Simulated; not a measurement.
# Ba5Cd2Bi3InO2, a composed functional: a self-consistent calculation at fixed positions

Program: an electronic-structure code (development build), plane waves with its own PAW datasets. The cell is a crystal's, with a point defect. It was generated, and needn't be a real material.

## Input

Lengths are in Å, energies in eV and positions fractional. Keys for the starting density, mixing and convergence are left out.

```yaml
crystal:
  lattice:
    - [0.118747, 5.156772, -0.045791]
    - [8.678451, -2.370586, 0.135432]
    - [-0.407999, 2.653846, -9.290699]
  atoms:
    - { symbol: Ba, position: [0.006129, 0.349316, 0.302379] }
    - { symbol: Ba, position: [0.952551, 0.6501, 0.703594] }
    - { symbol: Ba, position: [0.307335, 0.954275, 0.357531] }
    - { symbol: Ba, position: [0.694789, 0.042662, 0.648073] }
    - { symbol: Ba, position: [0.00556, 0.004126, 0.999988] }
    - { symbol: Cd, position: [0.263249, 0.386724, 0.874764] }
    - { symbol: Cd, position: [0.709474, 0.595687, 0.130087] }
    - { symbol: Bi, position: [0.357078, 0.710771, 0.992047] }
    - { symbol: Bi, position: [0.615979, 0.274438, 0.015436] }
    - { symbol: In, position: [0.391538, 0.347393, 0.57143] }
    - { symbol: Bi, position: [0.569707, 0.646049, 0.433434] }
    - { symbol: O, position: [0.134685, 0.946111, 0.682897] }
    - { symbol: O, position: [0.872579, 0.054429, 0.309252] }
kpoints:
  mp_grid: { grid: [4, 2, 2], shift: [0.0, 0.5, 0.5] }
magnetization:
  spin_polarized: false
scf:
  occupations: { method: gaussian, width: 0.0104 }
  lower_state_search: "off"
hamiltonian:
  pseudopotentials: { kind: paw }
  xc: { exchange: { slater: 0.52, rpw86: 0.48 }, correlation: lyp }
basis:
  ecutwfc: 420
```

## Result

- Free energy: -88871.3033 eV per cell, -6836.2541 eV per atom (its zero depends on the PAW datasets)
- Energy extrapolated to zero smearing: -88871.3032 eV per cell
- Valence electrons: 160
- k-points at the start of the run: 8
- Spin: not polarised

Electrons near each atom are the smooth valence density's integral over a sphere (radii in Å: Ba 1.40, Cd 1.40, Bi 1.40, In 1.40, O 0.95). The spheres may overlap, only waves up to 11 Å⁻¹ are summed, and the values aren't ionic charges.

| Atom | Electrons |
|---|---|
| Ba 1 | 7.37 |
| Ba 2 | 7.36 |
| Ba 3 | 7.33 |
| Ba 4 | 7.33 |
| Ba 5 | 7.36 |
| Cd 6 | 18.77 |
| Cd 7 | 18.77 |
| Bi 8 | 12.96 |
| Bi 9 | 12.97 |
| In 10 | 11.51 |
| Bi 11 | 12.99 |
| O 12 | 5.51 |
| O 13 | 5.51 |

Long-wave Fourier components of the smooth valence density, as its integral over the cell times exp(-iG·r), in electrons:

| h k l | d, Å | Re | Im |
|---|---|---|---|
| 0 0 1 | 9.260 | 18.7 | -1.28 |
| 0 1 0 | 8.714 | -24.6 | -0.92 |
| 0 1 -1 | 6.558 | -25.1 | -4.31 |
| 0 1 1 | 6.153 | -4.55 | -1.13 |
| 1 0 0 | 4.832 | -18.2 | -2.29 |
| 1 0 1 | 4.832 | 25.5 | 1.96 |
| 1 -1 1 | 4.759 | -5.93 | -0.84 |
| 1 -1 0 | 4.676 | 29.3 | 1.97 |
| 0 0 2 | 4.630 | 20.4 | -0.38 |
| 0 2 0 | 4.357 | 2.31 | -2.40 |
| 0 1 -2 | 4.201 | -19.0 | -0.05 |
| 0 2 -1 | 4.043 | 11.1 | 1.80 |
| 0 1 2 | 3.985 | -1.16 | 0.19 |
| 1 -1 2 | 3.895 | -26.9 | 0.40 |

This state isn't known to be the ground state.
